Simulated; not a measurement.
# Cu4Te8Ga4, PBE: a self-consistent calculation at fixed positions

Program: an electronic-structure code (development build), plane waves with its own PAW datasets. The cell is a slab in vacuum. It was generated, and needn't be a real material.

## Input

Lengths are in Å, energies in eV and positions fractional. Keys for the starting density, mixing and convergence are left out.

```yaml
crystal:
  lattice:
    - [7.156766, 0.0, 0.0]
    - [2.576214, 5.518459, 0.0]
    - [0.0, 0.0, 19.458394]
  atoms:
    - { symbol: Cu, position: [0.315215, 0.838085, 0.190781] }
    - { symbol: Cu, position: [0.742896, 0.653954, 0.468433] }
    - { symbol: Cu, position: [0.908904, 0.528456, 0.261099] }
    - { symbol: Cu, position: [0.313528, 0.351198, 0.538599] }
    - { symbol: Te, position: [0.76868, 0.364067, 0.018751] }
    - { symbol: Te, position: [0.213316, 0.137617, 0.28289] }
    - { symbol: Te, position: [0.601108, 0.488283, 0.22913] }
    - { symbol: Te, position: [0.025838, 0.271995, 0.486848] }
    - { symbol: Te, position: [0.987937, 0.75104, 0.157557] }
    - { symbol: Te, position: [0.431996, 0.533795, 0.429749] }
    - { symbol: Te, position: [0.388157, 0.038986, 0.088101] }
    - { symbol: Te, position: [0.808007, 0.825093, 0.367505] }
    - { symbol: Ga, position: [0.068071, 0.468922, 0.040699] }
    - { symbol: Ga, position: [0.535924, 0.248819, 0.334288] }
    - { symbol: Ga, position: [0.689131, 0.14212, 0.131133] }
    - { symbol: Ga, position: [0.136122, 0.937309, 0.406781] }
kpoints:
  mp_grid: { grid: [3, 3, 1], shift: [0.0, 0.5, 0.0] }
magnetization:
  spin_polarized: false
scf:
  occupations: { method: fermi_dirac }
  lower_state_search: "off"
hamiltonian:
  pseudopotentials: { kind: paw }
  xc: pbe
basis:
  ecutwfc: 420
```

## Result

- Free energy: -97471.2309 eV per cell, -6091.9519 eV per atom (its zero depends on the PAW datasets)
- Energy extrapolated to zero smearing: -97471.1461 eV per cell
- Valence electrons: 256
- k-points at the start of the run: 5
- Spin: not polarised

Electrons near each atom are the smooth valence density's integral over a sphere (radii in Å: Cu 1.40, Te 1.40, Ga 1.40). The spheres may overlap, only waves up to 11 Å⁻¹ are summed, and the values aren't ionic charges.

| Atom | Electrons |
|---|---|
| Cu 1 | 18.80 |
| Cu 2 | 18.62 |
| Cu 3 | 18.71 |
| Cu 4 | 18.20 |
| Te 5 | 14.11 |
| Te 6 | 14.17 |
| Te 7 | 14.29 |
| Te 8 | 14.30 |
| Te 9 | 14.20 |
| Te 10 | 14.28 |
| Te 11 | 14.13 |
| Te 12 | 14.24 |
| Ga 13 | 11.83 |
| Ga 14 | 12.13 |
| Ga 15 | 12.06 |
| Ga 16 | 12.10 |

Long-wave Fourier components of the smooth valence density, as its integral over the cell times exp(-iG·r), in electrons:

| h k l | d, Å | Re | Im |
|---|---|---|---|
| 0 0 1 | 19.458 | -31.2 | -140 |
| 0 0 2 | 9.729 | 20.2 | -7.08 |
| 0 0 3 | 6.486 | -32.1 | -22.5 |
| 1 0 0 | 6.485 | 5.77 | 0.16 |
| 1 0 1 | 6.152 | 8.35 | 8.56 |
| 1 0 -1 | 6.152 | -2.69 | 11.1 |
| 0 1 0 | 5.519 | -30.6 | -9.64 |
| 1 1 0 | 5.507 | -22.0 | -18.6 |
| 1 0 2 | 5.396 | -10.9 | 4.83 |
| 1 0 -2 | 5.396 | 22.2 | -3.02 |
| 0 1 1 | 5.309 | 32.5 | -2.13 |
| 0 1 -1 | 5.309 | 3.03 | -1.99 |
| 1 1 1 | 5.299 | -4.17 | -1.48 |
| 1 1 -1 | 5.299 | 23.8 | -6.19 |

This state isn't known to be the ground state.
